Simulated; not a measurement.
# AsSe, PBE: a self-consistent calculation at fixed positions

Program: an electronic-structure code (development build), plane waves with its own PAW datasets. The cell is a known structure type with other elements put in, then strained and with its atoms displaced. It was generated, and needn't be a real material.

## Input

Lengths are in Å, energies in eV and positions fractional. Keys for the starting density, mixing and convergence are left out.

```yaml
crystal:
  lattice:
    - [4.019195, 2.313712, 3.393741]
    - [-4.050409, 2.312992, 3.431065]
    - [-0.01623, -4.600893, 3.394819]
  atoms:
    - { symbol: As, position: [0.177435, 0.215295, 0.216198] }
    - { symbol: Se, position: [0.7493, 0.777509, 0.7565] }
kpoints:
  mp_grid: { grid: [3, 3, 3], shift: [0.0, 0.5, 0.0] }
magnetization:
  spin_polarized: false
scf:
  occupations: { method: fermi_dirac }
  lower_state_search: "off"
hamiltonian:
  pseudopotentials: { kind: paw }
  xc: pbe
basis:
  ecutwfc: 420
```

## Result

- Free energy: -10318.7075 eV per cell, -5159.3538 eV per atom (its zero depends on the PAW datasets)
- Energy extrapolated to zero smearing: -10318.5106 eV per cell
- Valence electrons: 31
- k-points at the start of the run: 14
- Spin: not polarised

Electrons near each atom are the smooth valence density's integral over a sphere (radii in Å: As 1.40, Se 1.40). The spheres may overlap, only waves up to 11 Å⁻¹ are summed, and the values aren't ionic charges.

| Atom | Electrons |
|---|---|
| As 1 | 13.31 |
| Se 2 | 14.47 |

Long-wave Fourier components of the smooth valence density, as its integral over the cell times exp(-iG·r), in electrons:

| h k l | d, Å | Re | Im |
|---|---|---|---|
| 0 1 0 | 5.786 | 5.29 | 1.29 |
| 1 0 0 | 5.744 | 5.69 | 2.53 |
| 0 0 1 | 5.713 | 3.33 | 1.48 |
| 0 1 1 | 4.132 | -23.0 | -2.17 |
| 1 1 0 | 4.119 | -21.6 | -5.13 |
| 1 0 1 | 4.100 | -21.8 | -6.74 |
| 1 -1 0 | 4.035 | 23.6 | 4.94 |
| 1 0 -1 | 4.003 | 23.7 | 3.34 |
| 0 1 -1 | 4.002 | 24.0 | -1.59 |
| 1 1 1 | 3.406 | -10.7 | -4.59 |
| 1 -1 -1 | 3.304 | 2.19 | -0.64 |
| 1 -1 1 | 3.287 | 3.00 | 1.83 |
| 1 1 -1 | 3.280 | 6.08 | 1.90 |
| 0 2 0 | 2.893 | -18.6 | -0.53 |

This state isn't known to be the ground state.
